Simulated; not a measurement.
# Ba2Ge2Cd, a composed functional: a self-consistent calculation at fixed positions

Program: an electronic-structure code (development build), plane waves with its own PAW datasets. The cell is a crystal's, with a point defect. It was generated, and needn't be a real material.

## Input

Lengths are in Å, energies in eV and positions fractional. Keys for the starting density, mixing and convergence are left out.

```yaml
crystal:
  lattice:
    - [4.584084, 0.05032, -0.02826]
    - [-2.248463, 3.94804, -0.036556]
    - [-0.05652, -0.117054, 9.238398]
  atoms:
    - { symbol: Ba, position: [0.971884, 0.043048, 0.970276] }
    - { symbol: Ba, position: [0.990564, 0.973026, 0.491385] }
    - { symbol: Ge, position: [0.324774, 0.673493, 0.741433] }
    - { symbol: Ge, position: [0.62273, 0.281716, 0.263583] }
    - { symbol: Cd, position: [0.333162, 0.699821, 0.287926] }
kpoints:
  mp_grid: { grid: [3, 3, 1], shift: [0, 0, 0] }
magnetization:
  spin_polarized: false
scf:
  occupations: { method: fermi_dirac }
hamiltonian:
  pseudopotentials: { kind: paw }
  xc: { exchange: pbesol, correlation: pbesol, exx: { coeff: 0.34 } }
basis:
  ecutwfc: 420
```

## Result

The hybrid ran on the mesh above. Its free energy and density were then corrected to a 5×5×2 mesh, by adding the change that a PBEsol run showed between the two meshes.

- Free energy: -28559.4335 eV per cell, -5711.8867 eV per atom (its zero depends on the PAW datasets)
- Valence electrons: 68
- k-points at the start of the run: 5
- Spin: not polarised

Electrons near each atom are the smooth valence density's integral over a sphere (radii in Å: Ba 1.40, Ge 1.40, Cd 1.40). The spheres may overlap, only waves up to 11 Å⁻¹ are summed, and the values aren't ionic charges.

| Atom | Electrons |
|---|---|
| Ba 1 | 7.32 |
| Ba 2 | 7.36 |
| Ge 3 | 12.60 |
| Ge 4 | 13.01 |
| Cd 5 | 18.93 |

Long-wave Fourier components of the smooth valence density, as its integral over the cell times exp(-iG·r), in electrons:

| h k l | d, Å | Re | Im |
|---|---|---|---|
| 0 0 1 | 9.236 | -6.54 | -17.3 |
| 0 0 2 | 4.618 | -26.6 | 11.2 |
| 1 0 0 | 4.008 | -10.8 | -14.6 |
| 0 1 0 | 3.971 | -2.26 | 13.3 |
| 1 -1 0 | 3.933 | -13.4 | 12.9 |
| 1 0 -1 | 3.708 | -1.67 | -7.32 |
| 0 1 -1 | 3.682 | 7.22 | -7.26 |
| 1 0 1 | 3.646 | 6.72 | 14.2 |
| 1 -1 1 | 3.621 | -4.51 | 9.96 |
| 0 1 1 | 3.616 | -4.42 | -2.72 |
| 1 -1 -1 | 3.615 | 9.92 | -9.73 |
| 0 0 3 | 3.079 | 12.5 | 11.6 |
| 1 0 -2 | 3.062 | 20.9 | 15.3 |
| 0 1 -2 | 3.049 | 19.9 | -10.6 |

This state isn't known to be the ground state.
